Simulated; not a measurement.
# Co2Te4PbVO3, r2SCAN: a self-consistent calculation at fixed positions

Program: an electronic-structure code (development build), plane waves with its own PAW datasets. The cell is a stack of two films. It was generated, and needn't be a real material.

## Input

Lengths are in Å, energies in eV and positions fractional. Keys for the starting density, mixing and convergence are left out.

```yaml
crystal:
  lattice:
    - [5.044725, -0.010034, -0.036524]
    - [0.007716, -3.849517, -0.028484]
    - [-0.078471, 0.079583, 10.655837]
  atoms:
    - { symbol: Co, position: [0.329541, 0.508165, 0.160785], spin: 3.0 }
    - { symbol: Co, position: [0.846513, 0.994551, 0.461785], spin: 3.0 }
    - { symbol: Te, position: [0.531419, 0.510841, 0.38409] }
    - { symbol: Te, position: [0.59634, 0.026517, 0.064719] }
    - { symbol: Te, position: [0.08179, 0.543577, 0.566251] }
    - { symbol: Te, position: [0.057924, 0.023622, 0.251754] }
    - { symbol: Pb, position: [0.429098, 0.648852, 0.89471] }
    - { symbol: V, position: [0.990059, 0.119037, 0.718841], spin: 2.0 }
    - { symbol: O, position: [0.657064, 0.132501, 0.721539] }
    - { symbol: O, position: [0.088553, 0.618267, 0.719037] }
    - { symbol: O, position: [0.145618, 0.126417, 0.891936] }
kpoints:
  mp_grid: { grid: [4, 5, 2], shift: [0.5, 0.5, 0.5] }
magnetization:
  spin_polarized: true
scf:
  occupations: { method: fermi_dirac }
hamiltonian:
  pseudopotentials: { kind: paw }
  xc: r2scan
basis:
  ecutwfc: 500
```

## Result

- Free energy: -54779.8412 eV per cell, -4979.9856 eV per atom (its zero depends on the PAW datasets)
- Energy extrapolated to zero smearing: -54779.7737 eV per cell
- Valence electrons: 143
- k-points at the start of the run: 20
- Spin: collinear
- Total spin moment of the cell: about 3.4 μB

Electrons near each atom are the smooth valence density's integral over a sphere (radii in Å: Co 1.39, Te 1.40, Pb 1.40, V 1.40, O 0.95). The spheres may overlap, only waves up to 11 Å⁻¹ are summed, and the values aren't ionic charges. The spin moments are the program's own, from other spheres that don't overlap.

| Atom | Electrons | Spin moment, μB |
|---|---|---|
| Co 1 | 16.76 | 1.13 |
| Co 2 | 16.83 | 1.33 |
| Te 3 | 14.20 | -0.02 |
| Te 4 | 14.37 | -0.03 |
| Te 5 | 15.33 | 0.00 |
| Te 6 | 14.20 | -0.05 |
| Pb 7 | 12.15 | 0.00 |
| V 8 | 13.50 | 0.74 |
| O 9 | 5.65 | -0.07 |
| O 10 | 6.11 | 0.02 |
| O 11 | 5.61 | -0.02 |

Long-wave Fourier components of the smooth valence density, as its integral over the cell times exp(-iG·r), in electrons:

| h k l | d, Å | Re | Im |
|---|---|---|---|
| 0 0 1 | 10.654 | -8.30 | -7.67 |
| 0 0 2 | 5.327 | -3.25 | -4.50 |
| 1 0 0 | 5.044 | 7.15 | -8.40 |
| 1 0 -1 | 4.585 | -26.7 | -32.5 |
| 1 0 1 | 4.534 | -31.7 | 1.19 |
| 0 1 0 | 3.849 | 5.08 | -1.70 |
| 1 0 -2 | 3.690 | -3.27 | 26.7 |
| 0 1 -1 | 3.637 | 1.85 | -2.65 |
| 1 0 2 | 3.636 | -21.8 | 6.04 |
| 0 1 1 | 3.603 | 6.20 | 0.98 |
| 0 0 3 | 3.551 | -12.6 | -11.9 |
| 0 1 -2 | 3.142 | 5.39 | 4.26 |
| 0 1 2 | 3.098 | -3.72 | 13.3 |
| 1 1 0 | 3.066 | 30.2 | 23.1 |

This state isn't known to be the ground state.
